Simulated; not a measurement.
# Mo2Cl4, PBEsol: a self-consistent calculation at fixed positions

Program: an electronic-structure code (development build), plane waves with its own PAW datasets. The cell is a known structure type with other elements put in, then strained and with its atoms displaced. It was generated, and needn't be a real material.

## Input

Lengths are in Å, energies in eV and positions fractional. Keys for the starting density, mixing and convergence are left out.

```yaml
crystal:
  lattice:
    - [6.10298, 0.000771, 0.005818]
    - [0.000854, 6.76725, 0.019939]
    - [0.003397, 0.010499, 3.574998]
  atoms:
    - { symbol: Mo, position: [0.018319, 0.016879, 0.02102] }
    - { symbol: Mo, position: [0.504941, 0.493616, 0.460526] }
    - { symbol: Cl, position: [0.282674, 0.363773, 0.988868] }
    - { symbol: Cl, position: [0.735914, 0.63432, 0.99778] }
    - { symbol: Cl, position: [0.773488, 0.132674, 0.488853] }
    - { symbol: Cl, position: [0.225559, 0.874056, 0.504825] }
kpoints:
  mp_grid: { grid: [3, 3, 5], shift: [0.0, 0.5, 0.0] }
magnetization:
  spin_polarized: false
scf:
  occupations: { method: fermi_dirac }
  lower_state_search: "off"
hamiltonian:
  pseudopotentials: { kind: paw }
  xc: pbesol
basis:
  ecutwfc: 420
```

## Result

- Free energy: -14037.8127 eV per cell, -2339.6354 eV per atom (its zero depends on the PAW datasets)
- Energy extrapolated to zero smearing: -14037.6406 eV per cell
- Valence electrons: 56
- k-points at the start of the run: 23
- Spin: not polarised

Electrons near each atom are the smooth valence density's integral over a sphere (radii in Å: Mo 1.40, Cl 1.28). The spheres may overlap, only waves up to 11 Å⁻¹ are summed, and the values aren't ionic charges.

| Atom | Electrons |
|---|---|
| Mo 1 | 12.51 |
| Mo 2 | 12.49 |
| Cl 3 | 6.28 |
| Cl 4 | 6.24 |
| Cl 5 | 6.25 |
| Cl 6 | 6.28 |

Long-wave Fourier components of the smooth valence density, as its integral over the cell times exp(-iG·r), in electrons:

| h k l | d, Å | Re | Im |
|---|---|---|---|
| 0 1 0 | 6.767 | 0.28 | -2.00 |
| 1 0 0 | 6.103 | -0.03 | -0.86 |
| 1 1 0 | 4.533 | 22.4 | -2.03 |
| 1 -1 0 | 4.532 | 23.1 | -1.57 |
| 0 0 1 | 3.575 | 0.20 | -3.24 |
| 0 2 0 | 3.384 | 15.6 | -1.12 |
| 0 1 1 | 3.169 | 5.44 | 0.19 |
| 0 1 -1 | 3.153 | 6.06 | -1.06 |
| 1 0 1 | 3.087 | 13.7 | -0.23 |
| 1 0 -1 | 3.082 | 12.7 | -1.88 |
| 2 0 0 | 3.051 | 2.05 | -1.56 |
| 1 2 0 | 2.959 | 13.0 | -3.43 |
| 1 -2 0 | 2.959 | -13.2 | 1.73 |
| 1 1 1 | 2.814 | -9.30 | -4.35 |

This state isn't known to be the ground state.
